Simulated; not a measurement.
# AlFe2Mn, HSE06: a self-consistent calculation at fixed positions

Program: an electronic-structure code (development build), plane waves with its own PAW datasets. The cell is a known structure type with other elements put in, then strained and with its atoms displaced. It was generated, and needn't be a real material.

## Input

Lengths are in Å, energies in eV and positions fractional. Keys for the starting density, mixing and convergence are left out.

```yaml
crystal:
  lattice:
    - [0.156838, 2.884929, 2.944249]
    - [3.011857, 0.139571, 2.961515]
    - [2.980114, 2.870453, 0.171314]
  atoms:
    - { symbol: Al, position: [0.959047, 0.949385, 0.057796] }
    - { symbol: Fe, position: [0.278114, 0.255597, 0.201091] }
    - { symbol: Fe, position: [0.829726, 0.749728, 0.701878] }
    - { symbol: Mn, position: [0.496523, 0.408559, 0.556142] }
kpoints:
  mp_grid: { grid: [4, 3, 4], shift: [0, 0, 0] }
magnetization:
  spin_polarized: false
scf:
  occupations: { method: gaussian, width: 0.2268 }
hamiltonian:
  pseudopotentials: { kind: paw }
  xc: hse06
basis:
  ecutwfc: 420
```

## Result

The hybrid ran on the mesh above. Its free energy and density were then corrected to a 6×6×6 mesh, by adding the change that a PBE run showed between the two meshes.

- Free energy: -13388.1313 eV per cell, -3347.0328 eV per atom (its zero depends on the PAW datasets)
- Valence electrons: 50
- k-points at the start of the run: 26
- Spin: not polarised

Electrons near each atom are the smooth valence density's integral over a sphere (radii in Å: Al 1.40, Fe 1.40, Mn 1.40). The spheres may overlap, only waves up to 11 Å⁻¹ are summed, and the values aren't ionic charges.

| Atom | Electrons |
|---|---|
| Al 1 | 2.90 |
| Fe 2 | 16.29 |
| Fe 3 | 16.37 |
| Mn 4 | 15.23 |

Long-wave Fourier components of the smooth valence density, as the integral over the cell of the density times exp(-iG·r), in electrons:

| h k l | d, Å | Re | Im |
|---|---|---|---|
| 1 1 1 | 3.486 | -13.7 | -2.37 |
| 0 1 0 | 3.264 | -8.88 | -5.70 |
| 1 0 0 | 3.245 | -6.50 | -1.33 |
| 0 0 1 | 3.220 | -9.46 | 3.50 |
| 0 1 1 | 2.911 | -11.2 | -4.26 |
| 1 1 0 | 2.860 | -12.0 | 13.7 |
| 1 0 1 | 2.803 | -11.9 | -2.60 |
| 1 2 1 | 2.108 | 22.6 | 4.47 |
| 1 1 2 | 2.062 | 24.0 | 3.47 |
| 2 1 1 | 2.056 | 22.3 | -4.25 |
| 1 -1 0 | 1.979 | 21.6 | -9.04 |
| 1 0 -1 | 1.978 | 19.6 | -7.20 |
| 0 1 -1 | 1.952 | 19.6 | 0.46 |
| 1 2 2 | 1.809 | -4.21 | -2.57 |

This state isn't known to be the ground state. Spin polarisation was switched off, and a magnetic state may lie much lower.
